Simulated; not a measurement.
# Ir2Sr6, PBE: a self-consistent calculation at fixed positions

Program: an electronic-structure code (development build), plane waves with its own PAW datasets. The cell is a known structure type with other elements put in, at an estimated volume. It was generated, and needn't be a real material.

## Input

Lengths are in Å, energies in eV and positions fractional. Keys for the starting density, mixing and convergence are left out.

```yaml
crystal:
  lattice:
    - [0.0, -3.705148, 5.460394]
    - [3.002452, -2.171017, -5.460394]
    - [4.248949, 2.171017, 5.460394]
  atoms:
    - { symbol: Ir, position: [0.0, 0.0, 0.0] }
    - { symbol: Ir, position: [0.5, 0.5, 0.5] }
    - { symbol: Sr, position: [0.417, 0.917, 0.75] }
    - { symbol: Sr, position: [0.083, 0.25, 0.75] }
    - { symbol: Sr, position: [0.75, 0.583, 0.75] }
    - { symbol: Sr, position: [0.583, 0.083, 0.25] }
    - { symbol: Sr, position: [0.917, 0.75, 0.25] }
    - { symbol: Sr, position: [0.25, 0.417, 0.25] }
kpoints:
  mp_grid: { grid: [4, 4, 3], shift: [0.5, 0.5, 0.5] }
magnetization:
  spin_polarized: false
scf:
  occupations: { method: fermi_dirac }
  lower_state_search: "off"
hamiltonian:
  pseudopotentials: { kind: paw }
  xc: pbe
basis:
  ecutwfc: 420
```

## Result

- Free energy: -45133.6126 eV per cell, -5641.7016 eV per atom (its zero depends on the PAW datasets)
- Energy extrapolated to zero smearing: -45133.5482 eV per cell
- Valence electrons: 94
- k-points at the start of the run: 16
- Spin: not polarised

Electrons near each atom are the smooth valence density's integral over a sphere (radii in Å: Ir 1.40, Sr 1.40). The spheres may overlap, only waves up to 11 Å⁻¹ are summed, and the values aren't ionic charges.

| Atom | Electrons |
|---|---|
| Ir 1 | 16.31 |
| Ir 2 | 16.31 |
| Sr 3 | 8.30 |
| Sr 4 | 8.30 |
| Sr 5 | 8.30 |
| Sr 6 | 8.30 |
| Sr 7 | 8.30 |
| Sr 8 | 8.30 |

Long-wave Fourier components of the smooth valence density, as its integral over the cell times exp(-iG·r), in electrons:

| h k l | d, Å | Re | Im |
|---|---|---|---|
| 0 1 -1 | 4.862 | 28.0 | 0.00 |
| 1 0 1 | 4.862 | 28.0 | 0.00 |
| 1 -1 0 | 4.862 | 28.0 | 0.00 |
| 1 0 -1 | 3.596 | 23.6 | 0.00 |
| 0 1 1 | 3.596 | 23.6 | 0.00 |
| 1 -1 2 | 3.596 | 23.6 | 0.00 |
| 1 1 0 | 3.299 | 6.63 | 0.00 |
| 1 -2 1 | 3.299 | 6.62 | 0.00 |
| 2 -1 1 | 3.299 | 6.62 | 0.00 |
| 0 0 2 | 3.085 | -8.13 | 0.00 |
| 1 -2 0 | 2.909 | -23.3 | 0.00 |
| 1 1 1 | 2.909 | 23.3 | 0.00 |
| 1 1 -1 | 2.909 | -23.3 | 0.00 |
| 1 -2 2 | 2.909 | 23.3 | 0.00 |

This state isn't known to be the ground state.
